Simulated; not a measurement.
# O2NaCu, a composed functional: a self-consistent calculation at fixed positions

Program: an electronic-structure code (development build), plane waves with its own PAW datasets. The cell matches entry 1527508 of the Crystallography Open Database, at 0.996 times its volume per atom.

## Input

Lengths are in Å, energies in eV and positions fractional. Keys for the starting density, mixing and convergence are left out.

```yaml
crystal:
  lattice:
    - [2.74461317, 0.0, 0.0]
    - [-4.11727931, 5.23965431, 0.0]
    - [-1.37378476, -0.03352863, 3.17293463]
  atoms:
    - { symbol: O, position: [0.805, 0.23, 0.92], spin: 0.0 }
    - { symbol: O, position: [0.195, 0.77, 0.08], spin: 0.0 }
    - { symbol: Na, position: [0.5, 0.5, 0.5], spin: 0.0 }
    - { symbol: Cu, position: [0.0, 0.0, 0.0], spin: 1.0 }
kpoints:
  mp_grid: { grid: [5, 2, 3], shift: [0, 0, 0] }
magnetization:
  spin_polarized: true
scf:
  occupations: { method: fermi_dirac, width: 0.0475 }
hamiltonian:
  pseudopotentials: { kind: paw }
  xc:
    exchange: pbe
    correlation: pbe
    exx: [{ coeff: 0.177, omega: 0.606 }, { coeff: 0.111 }]
basis:
  ecutwfc: 420
```

## Result

The hybrid ran on the mesh above. Its free energy and density were then corrected to a 9×4×6 mesh, by adding the change that a PBE run showed between the two meshes.

- Free energy: -9244.3827 eV per cell, -2311.0957 eV per atom (its zero depends on the PAW datasets)
- Valence electrons: 40
- k-points at the start of the run: 16
- Spin: collinear, with every site's spin moment under 0.01 μB

Electrons near each atom are the smooth valence density's integral over a sphere (radii in Å: O 0.95, Na 1.40, Cu 1.40). The spheres may overlap, only waves up to 11 Å⁻¹ are summed, and the values aren't ionic charges.

| Atom | Electrons |
|---|---|
| O 1 | 5.67 |
| O 2 | 5.67 |
| Na 3 | 8.48 |
| Cu 4 | 19.74 |

Long-wave Fourier components of the smooth valence density, as its integral over the cell times exp(-iG·r), in electrons:

| h k l | d, Å | Re | Im |
|---|---|---|---|
| 0 1 0 | 5.239 | 10.5 | 0.00 |
| 0 0 1 | 3.173 | 16.0 | 0.00 |
| 0 1 -1 | 2.727 | 17.0 | 0.00 |
| 0 1 1 | 2.701 | 24.9 | 0.00 |
| 0 2 0 | 2.620 | 11.8 | 0.00 |
| 1 -1 -1 | 2.452 | 2.60 | 0.00 |
| 1 -2 0 | 2.451 | 2.60 | 0.00 |
| 1 -2 -1 | 2.447 | 12.2 | 0.00 |
| 1 -1 0 | 2.447 | 12.3 | 0.00 |
| 1 0 -1 | 2.047 | 21.8 | 0.00 |
| 1 -3 0 | 2.047 | 21.8 | 0.00 |
| 1 -3 -1 | 2.039 | 8.24 | 0.00 |
| 1 0 0 | 2.039 | 8.23 | 0.00 |
| 0 2 -1 | 2.031 | 0.19 | 0.00 |

This state isn't known to be the ground state.
